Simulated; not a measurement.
# Dy2Cl4, PBE +U: a self-consistent calculation at fixed positions

Program: an electronic-structure code (development build), plane waves with its own PAW datasets. The cell is a known structure type with other elements put in, at an estimated volume. It was generated, and needn't be a real material.

## Input

Lengths are in Å, energies in eV and positions fractional. Keys for the starting density, mixing and convergence are left out.

```yaml
crystal:
  lattice:
    - [3.28971516, 3.28971516, 0.0]
    - [-3.28971516, 3.28971516, 0.0]
    - [0.0, 0.0, 6.57943033]
  atoms:
    - { symbol: Dy, position: [0.0, 0.0, 0.0], spin: 4.0 }
    - { symbol: Dy, position: [0.5, 0.5, 0.5], spin: 4.0 }
    - { symbol: Cl, position: [0.5, 0.0, 0.25] }
    - { symbol: Cl, position: [0.0, 0.5, 0.75] }
    - { symbol: Cl, position: [0.5, 0.0, 0.75] }
    - { symbol: Cl, position: [0.0, 0.5, 0.25] }
kpoints:
  mp_grid: { grid: [4, 4, 3], shift: [0.0, 0.0, 0.0] }
magnetization:
  spin_polarized: true
scf:
  occupations: { method: fermi_dirac, width: 0.0403 }
  lower_state_search: full
hamiltonian:
  pseudopotentials: { kind: paw }
  xc: pbe
  hubbard:
    projectors: all-electron-ortho-atomic
    sites: [{ species: Dy, l: f, u_eff: 2.91 }]
basis:
  ecutwfc: 420
```

## Result

- Free energy: -25541.0291 eV per cell, -4256.8382 eV per atom (its zero depends on the PAW datasets)
- Energy extrapolated to zero smearing: -25541.0289 eV per cell
- Valence electrons: 68
- k-points at the start of the run: 26 (the crystal's symmetry wasn't imposed)
- Spin: collinear
- Total spin moment of the cell: about 0.0 μB

Electrons near each atom are the smooth valence density's integral over a sphere (radii in Å: Dy 1.40, Cl 1.28). The spheres may overlap, only waves up to 11 Å⁻¹ are summed, and the values aren't ionic charges. The spin moments are the program's own, from other spheres that don't overlap.

| Atom | Electrons | Spin moment, μB |
|---|---|---|
| Dy 1 | 17.95 | -4.00 |
| Dy 2 | 17.95 | 4.00 |
| Cl 3 | 6.32 | 0.00 |
| Cl 4 | 6.32 | 0.00 |
| Cl 5 | 6.32 | 0.00 |
| Cl 6 | 6.32 | 0.00 |

Long-wave Fourier components of the smooth valence density, as the integral over the cell of the density times exp(-iG·r), in electrons:

| h k l | d, Å | Re | Im |
|---|---|---|---|
| 0 1 1 | 3.799 | 29.4 | 0.00 |
| 0 1 -1 | 3.799 | 29.4 | 0.00 |
| 1 0 1 | 3.799 | 29.4 | 0.00 |
| 1 0 -1 | 3.799 | 29.4 | 0.00 |
| 0 0 2 | 3.290 | 11.1 | 0.00 |
| 1 1 0 | 3.290 | 11.1 | 0.00 |
| 1 -1 0 | 3.290 | 11.1 | 0.00 |
| 1 1 2 | 2.326 | 29.7 | 0.00 |
| 1 1 -2 | 2.326 | 29.7 | 0.00 |
| 1 -1 2 | 2.326 | 29.7 | 0.00 |
| 1 -1 -2 | 2.326 | 29.7 | 0.00 |
| 0 2 0 | 2.326 | 29.7 | 0.00 |
| 2 0 0 | 2.326 | 29.7 | 0.00 |
| 0 1 3 | 1.984 | 17.4 | 0.00 |

This state isn't known to be the ground state. An open f shell has many self-consistent states, and a run often ends in a higher one.
